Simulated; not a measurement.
# Cd2Cl4, r2SCAN: a self-consistent calculation at fixed positions

Program: an electronic-structure code (development build), plane waves with its own PAW datasets. The cell is a crystal's, with a point defect. It was generated, and needn't be a real material. It carries a charge of -1 e.

## Input

Lengths are in Å, energies in eV and positions fractional. Keys for the starting density, mixing and convergence are left out.

```yaml
crystal:
  lattice:
    - [-0.04942, -0.020732, 5.591789]
    - [5.577004, 0.03021, -0.049652]
    - [2.841433, 5.247071, -2.840179]
  atoms:
    - { symbol: Cd, position: [0.110201, 0.10092, 0.220561] }
    - { symbol: Cl, position: [0.877082, 0.893707, 0.767032] }
    - { symbol: Cl, position: [0.402056, 0.321463, 0.77894] }
    - { symbol: Cl, position: [0.607677, 0.680518, 0.217319] }
    - { symbol: Cd, position: [0.252986, 0.007672, 0.00075] }
    - { symbol: Cl, position: [0.751803, 0.024369, 0.976108] }
kpoints:
  mp_grid: { grid: [4, 4, 4], shift: [0.5, 0.0, 0.0] }
magnetization:
  spin_polarized: false
scf:
  occupations: { method: fermi_dirac }
  lower_state_search: "off"
hamiltonian:
  pseudopotentials: { kind: paw }
  xc: r2scan
total_charge: -1
basis:
  ecutwfc: 500
```

## Result

- Free energy: -20857.7202 eV per cell, -3476.2867 eV per atom (its zero depends on the PAW datasets)
- Energy extrapolated to zero smearing: -20857.6573 eV per cell
- Valence electrons: 69
- k-points at the start of the run: 32
- Spin: not polarised

Electrons near each atom are the smooth valence density's integral over a sphere (radii in Å: Cd 1.40, Cl 1.28). The spheres may overlap, only waves up to 11 Å⁻¹ are summed, and the values aren't ionic charges.

| Atom | Electrons |
|---|---|
| Cd 1 | 19.34 |
| Cl 2 | 6.47 |
| Cl 3 | 6.59 |
| Cl 4 | 6.52 |
| Cd 5 | 19.75 |
| Cl 6 | 6.93 |

Long-wave Fourier components of the smooth valence density, as the integral over the cell of the density times exp(-iG·r), in electrons:

| h k l | d, Å | Re | Im |
|---|---|---|---|
| 0 0 1 | 5.221 | 28.5 | -10.7 |
| 1 0 -1 | 4.944 | 9.89 | -4.14 |
| 0 1 1 | 4.941 | 20.7 | -11.5 |
| 1 0 0 | 4.914 | 7.89 | -18.3 |
| 0 1 0 | 4.897 | 35.3 | -8.19 |
| 1 -1 -1 | 3.983 | 2.82 | -0.14 |
| 1 1 0 | 3.914 | 2.18 | -21.3 |
| 1 -1 -2 | 3.187 | -22.8 | -5.08 |
| 1 -1 0 | 3.148 | 24.3 | -10.8 |
| 1 1 1 | 3.135 | -24.6 | -14.7 |
| 1 1 -1 | 3.128 | 24.8 | -9.99 |
| 0 1 2 | 2.967 | 5.80 | 1.58 |
| 1 0 -2 | 2.965 | -3.87 | -1.35 |
| 1 0 1 | 2.945 | -6.34 | -18.7 |

This state isn't known to be the ground state.
